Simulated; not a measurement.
# Ir4Dy4Si4, PBE: a self-consistent calculation at fixed positions

Program: an electronic-structure code (development build), plane waves with its own PAW datasets. The cell is strained, with displaced atoms. It was generated, and needn't be a real material.

## Input

Lengths are in Å, energies in eV and positions fractional. Keys for the starting density, mixing and convergence are left out.

```yaml
crystal:
  lattice:
    - [6.680448, 0.038984, -0.045332]
    - [0.023979, 4.21239, 0.013525]
    - [-0.049466, 0.023993, 7.508319]
  atoms:
    - { symbol: Ir, position: [0.155327, 0.256437, 0.061735] }
    - { symbol: Ir, position: [0.326011, 0.745944, 0.571354] }
    - { symbol: Ir, position: [0.666514, 0.271174, 0.428619] }
    - { symbol: Ir, position: [0.849001, 0.760625, 0.931252] }
    - { symbol: Dy, position: [0.99808, 0.252518, 0.691553] }
    - { symbol: Dy, position: [0.498045, 0.757178, 0.192944] }
    - { symbol: Dy, position: [0.512304, 0.255875, 0.817128] }
    - { symbol: Dy, position: [0.99405, 0.754534, 0.330327] }
    - { symbol: Si, position: [0.267459, 0.234116, 0.351747] }
    - { symbol: Si, position: [0.225424, 0.752948, 0.866255] }
    - { symbol: Si, position: [0.767598, 0.246651, 0.128282] }
    - { symbol: Si, position: [0.733579, 0.73677, 0.639817] }
kpoints:
  mp_grid: { grid: [3, 4, 3], shift: [0.0, 0.0, 0.0] }
magnetization:
  spin_polarized: false
scf:
  occupations: { method: fermi_dirac }
  lower_state_search: "off"
hamiltonian:
  pseudopotentials: { kind: paw }
  xc: pbe
basis:
  ecutwfc: 420
```

## Result

- Free energy: -92701.2603 eV per cell, -7725.1050 eV per atom (its zero depends on the PAW datasets)
- Energy extrapolated to zero smearing: -92699.8125 eV per cell
- Valence electrons: 164
- k-points at the start of the run: 19
- Spin: not polarised

Electrons near each atom are the smooth valence density's integral over a sphere (radii in Å: Ir 1.40, Dy 1.40, Si 1.40). The spheres may overlap, only waves up to 11 Å⁻¹ are summed, and the values aren't ionic charges.

| Atom | Electrons |
|---|---|
| Ir 1 | 16.09 |
| Ir 2 | 16.05 |
| Ir 3 | 16.06 |
| Ir 4 | 16.11 |
| Dy 5 | 18.13 |
| Dy 6 | 18.08 |
| Dy 7 | 18.05 |
| Dy 8 | 18.09 |
| Si 9 | 3.70 |
| Si 10 | 3.76 |
| Si 11 | 3.69 |
| Si 12 | 3.73 |

Long-wave Fourier components of the smooth valence density, as its integral over the cell times exp(-iG·r), in electrons:

| h k l | d, Å | Re | Im |
|---|---|---|---|
| 0 0 1 | 7.508 | -0.61 | 1.22 |
| 1 0 0 | 6.680 | 2.99 | 1.49 |
| 1 0 -1 | 5.024 | 0.69 | -2.30 |
| 1 0 1 | 4.957 | 1.06 | 2.16 |
| 0 1 0 | 4.212 | -1.26 | 0.08 |
| 0 0 2 | 3.754 | -9.24 | 4.54 |
| 0 1 1 | 3.684 | 29.7 | -3.97 |
| 0 1 -1 | 3.663 | -25.8 | -2.21 |
| 1 1 0 | 3.582 | 3.34 | 0.33 |
| 1 -1 0 | 3.544 | -1.01 | -1.12 |
| 2 0 0 | 3.340 | 29.1 | -0.88 |
| 1 0 -2 | 3.291 | 27.7 | -3.02 |
| 1 0 2 | 3.254 | -19.8 | -0.11 |
| 1 1 -1 | 3.235 | -27.9 | -1.02 |

This state isn't known to be the ground state.
